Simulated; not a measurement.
# Sr2CuO2Cl2, PBE: a self-consistent calculation at fixed positions

Program: an electronic-structure code (development build), plane waves with its own PAW datasets. The cell is strained, with displaced atoms. It was generated, and needn't be a real material.

## Input

Lengths are in Å, energies in eV and positions fractional. Keys for the starting density, mixing and convergence are left out.

```yaml
crystal:
  lattice:
    - [0.035788, 4.085861, 0.020616]
    - [4.00843, 0.035788, 0.025462]
    - [1.972087, 2.020324, -8.181227]
  atoms:
    - { symbol: Sr, position: [0.376827, 0.364141, 0.232541] }
    - { symbol: Sr, position: [0.648575, 0.608209, 0.779758] }
    - { symbol: Cu, position: [0.022606, 0.008099, 0.017311] }
    - { symbol: O, position: [0.506341, 0.98819, 0.013109] }
    - { symbol: O, position: [0.980171, 0.501657, 0.000518] }
    - { symbol: Cl, position: [0.225385, 0.177896, 0.608313] }
    - { symbol: Cl, position: [0.781396, 0.834447, 0.36475] }
kpoints:
  mp_grid: { grid: [5, 5, 3], shift: [0.0, 0.0, 0.0] }
magnetization:
  spin_polarized: false
scf:
  occupations: { method: methfessel_paxton, width: 0.1183 }
  lower_state_search: "off"
hamiltonian:
  pseudopotentials: { kind: paw }
  xc: pbe
basis:
  ecutwfc: 420
```

## Result

- Free energy: -17016.5209 eV per cell, -2430.9316 eV per atom (its zero depends on the PAW datasets)
- Energy extrapolated to zero smearing: -17016.5207 eV per cell
- Valence electrons: 65
- k-points at the start of the run: 38
- Spin: not polarised

Electrons near each atom are the smooth valence density's integral over a sphere (radii in Å: Sr 1.40, Cu 1.40, O 0.95, Cl 1.28). The spheres may overlap, only waves up to 11 Å⁻¹ are summed, and the values aren't ionic charges.

| Atom | Electrons |
|---|---|
| Sr 1 | 8.01 |
| Sr 2 | 7.96 |
| Cu 3 | 18.73 |
| O 4 | 5.59 |
| O 5 | 5.60 |
| Cl 6 | 6.23 |
| Cl 7 | 6.26 |

Long-wave Fourier components of the smooth valence density, as the integral over the cell of the density times exp(-iG·r), in electrons:

| h k l | d, Å | Re | Im |
|---|---|---|---|
| 0 0 1 | 8.204 | 23.1 | -3.38 |
| 0 0 2 | 4.102 | 14.8 | -3.41 |
| 1 0 0 | 3.973 | 9.49 | -0.84 |
| 1 0 1 | 3.955 | 10.6 | -1.13 |
| 0 1 0 | 3.904 | 11.7 | -1.32 |
| 0 1 1 | 3.882 | 8.75 | -2.84 |
| 1 0 -1 | 3.288 | 15.1 | 0.28 |
| 1 0 2 | 3.258 | 10.5 | -5.52 |
| 0 1 -1 | 3.252 | 13.2 | 3.31 |
| 0 1 2 | 3.214 | 12.5 | -5.12 |
| 1 1 1 | 2.886 | 20.2 | -4.64 |
| 1 -1 0 | 2.836 | 20.1 | -2.70 |
| 1 1 0 | 2.736 | -0.04 | -3.02 |
| 0 0 3 | 2.735 | 21.7 | -4.03 |

This state isn't known to be the ground state.
